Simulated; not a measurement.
# K2Si2Zn2, a composed functional: a self-consistent calculation at fixed positions

Program: an electronic-structure code (development build), plane waves with its own PAW datasets. The cell is a known structure type with other elements put in, then strained and with its atoms displaced. It was generated, and needn't be a real material.

## Input

Lengths are in Å, energies in eV and positions fractional. Keys for the starting density, mixing and convergence are left out.

```yaml
crystal:
  lattice:
    - [2.217935, 3.842072, -0.000768]
    - [-2.226459, 3.846994, 0.001051]
    - [-0.004015, 0.000361, 9.835291]
  atoms:
    - { symbol: K, position: [0.015436, 0.986992, 0.006769] }
    - { symbol: K, position: [0.024779, 0.987256, 0.494751] }
    - { symbol: Si, position: [0.353743, 0.325863, 0.251129] }
    - { symbol: Si, position: [0.674649, 0.66105, 0.744281] }
    - { symbol: Zn, position: [0.367428, 0.326041, 0.740701] }
    - { symbol: Zn, position: [0.654929, 0.680821, 0.259405] }
kpoints:
  mp_grid: { grid: [5, 5, 2], shift: [0.0, 0.5, 0.5] }
magnetization:
  spin_polarized: false
scf:
  occupations: { method: cold, width: 0.0245 }
  lower_state_search: "off"
hamiltonian:
  pseudopotentials: { kind: paw }
  xc:
    exchange: { pbe: { weight: 1.0, kappa: 1.219, mu: 0.1815 } }
    correlation: pbesol
basis:
  ecutwfc: 420
```

## Result

- Free energy: -10953.5540 eV per cell, -1825.5923 eV per atom (its zero depends on the PAW datasets)
- Energy extrapolated to zero smearing: -10953.5541 eV per cell
- Valence electrons: 50
- k-points at the start of the run: 25
- Spin: not polarised

Electrons near each atom are the smooth valence density's integral over a sphere (radii in Å: K 1.40, Si 1.40, Zn 1.40). The spheres may overlap, only waves up to 11 Å⁻¹ are summed, and the values aren't ionic charges.

| Atom | Electrons |
|---|---|
| K 1 | 7.84 |
| K 2 | 7.84 |
| Si 3 | 3.06 |
| Si 4 | 3.04 |
| Zn 5 | 11.19 |
| Zn 6 | 11.20 |

Long-wave Fourier components of the smooth valence density, as its integral over the cell times exp(-iG·r), in electrons:

| h k l | d, Å | Re | Im |
|---|---|---|---|
| 0 0 1 | 9.835 | -1.52 | -0.63 |
| 0 0 2 | 4.918 | -11.9 | -0.27 |
| 0 1 0 | 3.852 | 1.98 | 1.08 |
| 1 1 0 | 3.845 | 2.31 | 0.29 |
| 1 0 0 | 3.844 | -1.58 | -0.54 |
| 0 1 1 | 3.587 | 14.2 | -0.94 |
| 0 1 -1 | 3.585 | -13.2 | 0.85 |
| 1 0 -1 | 3.581 | -10.9 | 1.44 |
| 1 1 1 | 3.581 | -13.1 | 1.31 |
| 1 1 -1 | 3.581 | 14.2 | -0.60 |
| 1 0 1 | 3.580 | 12.3 | -0.96 |
| 0 0 3 | 3.278 | 3.25 | -1.22 |
| 0 1 2 | 3.033 | 16.9 | 0.68 |
| 0 1 -2 | 3.031 | 20.3 | 0.73 |

This state isn't known to be the ground state.
